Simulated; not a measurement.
# Cs2Cl7, a composed functional: a self-consistent calculation at fixed positions

Program: an electronic-structure code (development build), plane waves with its own PAW datasets. The cell is a known structure type with other elements put in, then strained and with its atoms displaced. It was generated, and needn't be a real material.

## Input

Lengths are in Å, energies in eV and positions fractional. Keys for the starting density, mixing and convergence are left out.

```yaml
crystal:
  lattice:
    - [-0.135552, 5.164583, 5.022252]
    - [5.037919, -0.054977, 4.941676]
    - [5.000233, 5.046322, -0.017291]
  atoms:
    - { symbol: Cs, position: [0.245333, 0.244585, 0.247373] }
    - { symbol: Cs, position: [0.739237, 0.765363, 0.747921] }
    - { symbol: Cl, position: [0.014028, 0.988313, 0.004292] }
    - { symbol: Cl, position: [0.765107, 0.219197, 0.233905] }
    - { symbol: Cl, position: [0.231804, 0.760169, 0.245411] }
    - { symbol: Cl, position: [0.244359, 0.772436, 0.743841] }
    - { symbol: Cl, position: [0.754072, 0.235957, 0.746665] }
    - { symbol: Cl, position: [0.238531, 0.235759, 0.76246] }
    - { symbol: Cl, position: [0.768438, 0.746036, 0.242482] }
kpoints:
  mp_grid: { grid: [3, 3, 3], shift: [0.0, 0.0, 0.5] }
magnetization:
  spin_polarized: false
scf:
  occupations: { method: fermi_dirac, width: 0.1484 }
  lower_state_search: "off"
hamiltonian:
  pseudopotentials: { kind: paw }
  xc: { exchange: r2scan, correlation: pbe }
basis:
  ecutwfc: 500
```

## Result

- Free energy: -18963.2020 eV per cell, -2107.0224 eV per atom (its zero depends on the PAW datasets)
- Energy extrapolated to zero smearing: -18963.0668 eV per cell
- Valence electrons: 67
- k-points at the start of the run: 14
- Spin: not polarised

Electrons near each atom are the smooth valence density's integral over a sphere (radii in Å: Cs 1.40, Cl 1.28). The spheres may overlap, only waves up to 11 Å⁻¹ are summed, and the values aren't ionic charges.

| Atom | Electrons |
|---|---|
| Cs 1 | 6.70 |
| Cs 2 | 6.70 |
| Cl 3 | 6.01 |
| Cl 4 | 6.13 |
| Cl 5 | 6.15 |
| Cl 6 | 6.12 |
| Cl 7 | 6.13 |
| Cl 8 | 6.12 |
| Cl 9 | 6.11 |

Long-wave Fourier components of the smooth valence density, as its integral over the cell times exp(-iG·r), in electrons:

| h k l | d, Å | Re | Im |
|---|---|---|---|
| 1 0 0 | 5.981 | 8.07 | -0.42 |
| 0 1 0 | 5.854 | 9.63 | 0.43 |
| 0 0 1 | 5.801 | 6.71 | -0.05 |
| 1 1 1 | 5.774 | 7.17 | 0.00 |
| 1 0 1 | 5.130 | 4.31 | -2.09 |
| 0 1 1 | 5.084 | 4.73 | 0.27 |
| 1 1 0 | 4.990 | 4.51 | -0.08 |
| 1 -1 0 | 3.674 | 3.65 | -0.47 |
| 2 1 1 | 3.599 | 3.41 | -0.62 |
| 1 0 -1 | 3.596 | 3.58 | 1.11 |
| 0 1 -1 | 3.556 | 3.17 | -0.86 |
| 1 1 2 | 3.552 | 3.41 | -1.91 |
| 1 2 1 | 3.527 | 3.68 | -0.47 |
| 2 0 1 | 3.128 | 4.16 | -0.82 |

This state isn't known to be the ground state.
